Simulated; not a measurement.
# C2Nd, PBE: a self-consistent calculation at fixed positions

Program: an electronic-structure code (development build), plane waves with its own PAW datasets. The cell is strained, with displaced atoms. It was generated, and needn't be a real material.

## Input

Lengths are in Å, energies in eV and positions fractional. Keys for the starting density, mixing and convergence are left out.

```yaml
crystal:
  lattice:
    - [0.04839, 3.916939, -0.053792]
    - [3.902551, 0.04839, -0.037691]
    - [2.006996, 2.027656, -3.164603]
  atoms:
    - { symbol: C, position: [0.378681, 0.361879, 0.202645] }
    - { symbol: C, position: [0.642664, 0.623396, 0.791914] }
    - { symbol: Nd, position: [0.00157, 0.000588, 0.997044] }
kpoints:
  mp_grid: { grid: [6, 6, 6], shift: [0.5, 0.0, 0.0] }
magnetization:
  spin_polarized: true
scf:
  occupations: { method: fermi_dirac }
hamiltonian:
  pseudopotentials: { kind: paw }
  xc: pbe
basis:
  ecutwfc: 420
```

## Result

- Free energy: -7833.1243 eV per cell, -2611.0414 eV per atom (its zero depends on the PAW datasets)
- Energy extrapolated to zero smearing: -7833.0708 eV per cell
- Valence electrons: 22
- k-points at the start of the run: 108
- Spin: collinear
- Total spin moment of the cell: about 3.4 μB

Electrons near each atom are the smooth valence density's integral over a sphere (radii in Å: C 1.06, Nd 1.40). The spheres may overlap, only waves up to 11 Å⁻¹ are summed, and the values aren't ionic charges. The spin moments are the program's own, from other spheres that don't overlap.

| Atom | Electrons | Spin moment, μB |
|---|---|---|
| C 1 | 4.17 | -0.01 |
| C 2 | 4.17 | 0.00 |
| Nd 3 | 11.55 | 3.08 |

Long-wave Fourier components of the smooth valence density, as its integral over the cell times exp(-iG·r), in electrons:

| h k l | d, Å | Re | Im |
|---|---|---|---|
| 1 0 1 | 3.358 | 2.73 | 0.31 |
| 0 1 1 | 3.336 | 2.73 | -0.19 |
| 0 1 0 | 3.279 | 3.85 | -0.19 |
| 1 0 0 | 3.275 | 3.88 | 0.16 |
| 0 0 1 | 3.118 | 8.01 | 0.15 |
| 1 1 1 | 2.798 | 10.2 | 0.01 |
| 1 -1 0 | 2.730 | 10.1 | -0.53 |
| 1 1 2 | 2.118 | 5.28 | 0.11 |
| 1 -1 1 | 2.060 | 4.14 | -0.02 |
| 1 1 0 | 2.048 | 3.18 | -0.04 |
| 1 -1 -1 | 2.048 | 4.04 | -0.17 |
| 2 0 1 | 1.957 | 5.18 | -0.26 |
| 0 2 1 | 1.951 | 5.15 | 0.27 |
| 1 0 2 | 1.857 | 2.95 | 0.06 |

This state isn't known to be the ground state. An open f shell has many self-consistent states, and a run often ends in a higher one.
